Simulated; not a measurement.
# Ba2LaNbO6, PBE with spin-orbit coupling: a self-consistent calculation at fixed positions

Program: an electronic-structure code (development build), plane waves with its own PAW datasets. The cell is strained, with displaced atoms. It was generated, and needn't be a real material.

## Input

Lengths are in Å, energies in eV and positions fractional. Keys for the starting density, mixing and convergence are left out.

```yaml
crystal:
  lattice:
    - [1.709833, 3.023313, 4.773457]
    - [1.804878, -3.053083, 4.758045]
    - [3.42451, -0.067292, -4.73366]
  atoms:
    - { symbol: Ba, position: [0.249743, 0.250467, 0.747491] }
    - { symbol: Ba, position: [0.754171, 0.751432, 0.253238] }
    - { symbol: La, position: [0.027287, 0.972696, 0.007282] }
    - { symbol: Nb, position: [0.48131, 0.503153, 0.50488] }
    - { symbol: O, position: [0.287848, 0.270473, 0.351908] }
    - { symbol: O, position: [0.732485, 0.713848, 0.635766] }
    - { symbol: O, position: [0.274678, 0.7461, 0.723015] }
    - { symbol: O, position: [0.237125, 0.737907, 0.280286] }
    - { symbol: O, position: [0.727701, 0.235544, 0.259541] }
    - { symbol: O, position: [0.754224, 0.282771, 0.733008] }
kpoints:
  mp_grid: { grid: [4, 4, 4], shift: [0.5, 0.0, 0.0] }
magnetization:
  noncollinear: true
  spin_orbit: true
scf:
  occupations: { method: fermi_dirac, width: 0.0228 }
hamiltonian:
  pseudopotentials: { kind: paw_fr }
  xc: pbe
basis:
  ecutwfc: 420
```

## Result

- Free energy: -26134.9509 eV per cell, -2613.4951 eV per atom (its zero depends on the PAW datasets)
- Energy extrapolated to zero smearing: -26134.9509 eV per cell
- Valence electrons: 80
- k-points at the start of the run: 32
- Spin: spinor wavefunctions, with every site's spin moment under 0.01 μB

Electrons near each atom are the smooth valence density's integral over a sphere (radii in Å: Ba 1.40, La 1.40, Nb 1.40, O 0.95). The spheres may overlap, only waves up to 11 Å⁻¹ are summed, and the values aren't ionic charges.

| Atom | Electrons |
|---|---|
| Ba 1 | 7.40 |
| Ba 2 | 7.43 |
| La 3 | 8.57 |
| Nb 4 | 12.77 |
| O 5 | 5.83 |
| O 6 | 5.73 |
| O 7 | 5.84 |
| O 8 | 5.83 |
| O 9 | 5.68 |
| O 10 | 5.75 |

Long-wave Fourier components of the smooth valence density, as its integral over the cell times exp(-iG·r), in electrons:

| h k l | d, Å | Re | Im |
|---|---|---|---|
| 0 1 0 | 4.982 | -5.62 | 1.41 |
| 1 0 0 | 4.877 | -5.20 | -2.01 |
| 0 0 1 | 4.849 | -12.5 | -0.33 |
| 1 1 -1 | 4.755 | -5.69 | -0.99 |
| 1 0 -1 | 4.258 | 13.4 | 1.03 |
| 1 1 0 | 4.216 | 15.0 | 1.36 |
| 0 1 -1 | 4.164 | 13.6 | 1.86 |
| 0 1 1 | 3.043 | 12.0 | -2.45 |
| 1 -1 0 | 3.037 | 8.55 | -1.84 |
| 1 2 -1 | 2.963 | 8.81 | 2.45 |
| 1 0 1 | 2.962 | 11.3 | 0.33 |
| 2 1 -1 | 2.950 | 8.29 | 2.31 |
| 1 1 -2 | 2.920 | 5.46 | 0.97 |
| 1 -1 -1 | 2.611 | -5.37 | -1.31 |

This state isn't known to be the ground state.
